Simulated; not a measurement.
# Ba2P4Zn4, PBE: a self-consistent calculation at fixed positions

Program: an electronic-structure code (development build), plane waves with its own PAW datasets. The cell is a slab in vacuum. It was generated, and needn't be a real material.

## Input

Lengths are in Å, energies in eV and positions fractional. Keys for the starting density, mixing and convergence are left out.

```yaml
crystal:
  lattice:
    - [4.060992, 0.0, 0.0]
    - [1.907057, -6.754637, 0.0]
    - [0.0, 0.0, 23.3537547]
  atoms:
    - { symbol: Ba, position: [0.003858, 0.017501, 0.36396717] }
    - { symbol: Ba, position: [0.937085, 0.158794, 0.52483277] }
    - { symbol: P, position: [0.334481, 0.342856, 0.42175814] }
    - { symbol: P, position: [0.262079, 0.48435, 0.57995098] }
    - { symbol: P, position: [0.582913, 0.837959, 0.46514698] }
    - { symbol: P, position: [0.527344, 0.981989, 0.62122486] }
    - { symbol: Zn, position: [0.704872, 0.541545, 0.40452286] }
    - { symbol: Zn, position: [0.658819, 0.694028, 0.55862799] }
    - { symbol: Zn, position: [0.197345, 0.606106, 0.48177835] }
    - { symbol: Zn, position: [0.122248, 0.76048, 0.63603283] }
kpoints:
  mp_grid: { grid: [5, 3, 1], shift: [0.5, 0.0, 0.0] }
magnetization:
  spin_polarized: false
scf:
  occupations: { method: fermi_dirac }
  lower_state_search: "off"
hamiltonian:
  pseudopotentials: { kind: paw }
  xc: pbe
efield:
  axis: 3
  dipole_correction: true
basis:
  ecutwfc: 420
```

## Result

- Free energy: -28200.9928 eV per cell, -2820.0993 eV per atom (its zero depends on the PAW datasets)
- Energy extrapolated to zero smearing: -28200.9181 eV per cell
- Valence electrons: 88
- k-points at the start of the run: 8
- Spin: not polarised

Electrons near each atom are the smooth valence density's integral over a sphere (radii in Å: Ba 1.40, P 1.39, Zn 1.40). The spheres may overlap, only waves up to 11 Å⁻¹ are summed, and the values aren't ionic charges.

| Atom | Electrons |
|---|---|
| Ba 1 | 7.35 |
| Ba 2 | 7.41 |
| P 3 | 4.58 |
| P 4 | 4.55 |
| P 5 | 4.55 |
| P 6 | 4.34 |
| Zn 7 | 11.31 |
| Zn 8 | 11.47 |
| Zn 9 | 11.51 |
| Zn 10 | 11.25 |

Long-wave Fourier components of the smooth valence density, as its integral over the cell times exp(-iG·r), in electrons:

| h k l | d, Å | Re | Im |
|---|---|---|---|
| 0 0 1 | 23.354 | -73.7 | 1.79 |
| 0 0 2 | 11.677 | 39.7 | -2.38 |
| 0 0 3 | 7.785 | -5.45 | 1.17 |
| 0 1 0 | 6.755 | -10.6 | 23.6 |
| 0 1 1 | 6.489 | 1.71 | -16.5 |
| 0 1 -1 | 6.489 | 21.9 | -22.0 |
| 0 1 2 | 5.847 | 0.39 | 3.26 |
| 0 1 -2 | 5.847 | -26.8 | 14.4 |
| 0 0 4 | 5.838 | -13.3 | 0.91 |
| 0 1 3 | 5.102 | 2.34 | 8.83 |
| 0 1 -3 | 5.102 | 19.6 | -6.35 |
| 0 0 5 | 4.671 | 13.5 | -1.68 |
| 0 1 4 | 4.417 | -4.59 | -13.1 |
| 0 1 -4 | 4.417 | -3.21 | 1.55 |

This state isn't known to be the ground state.
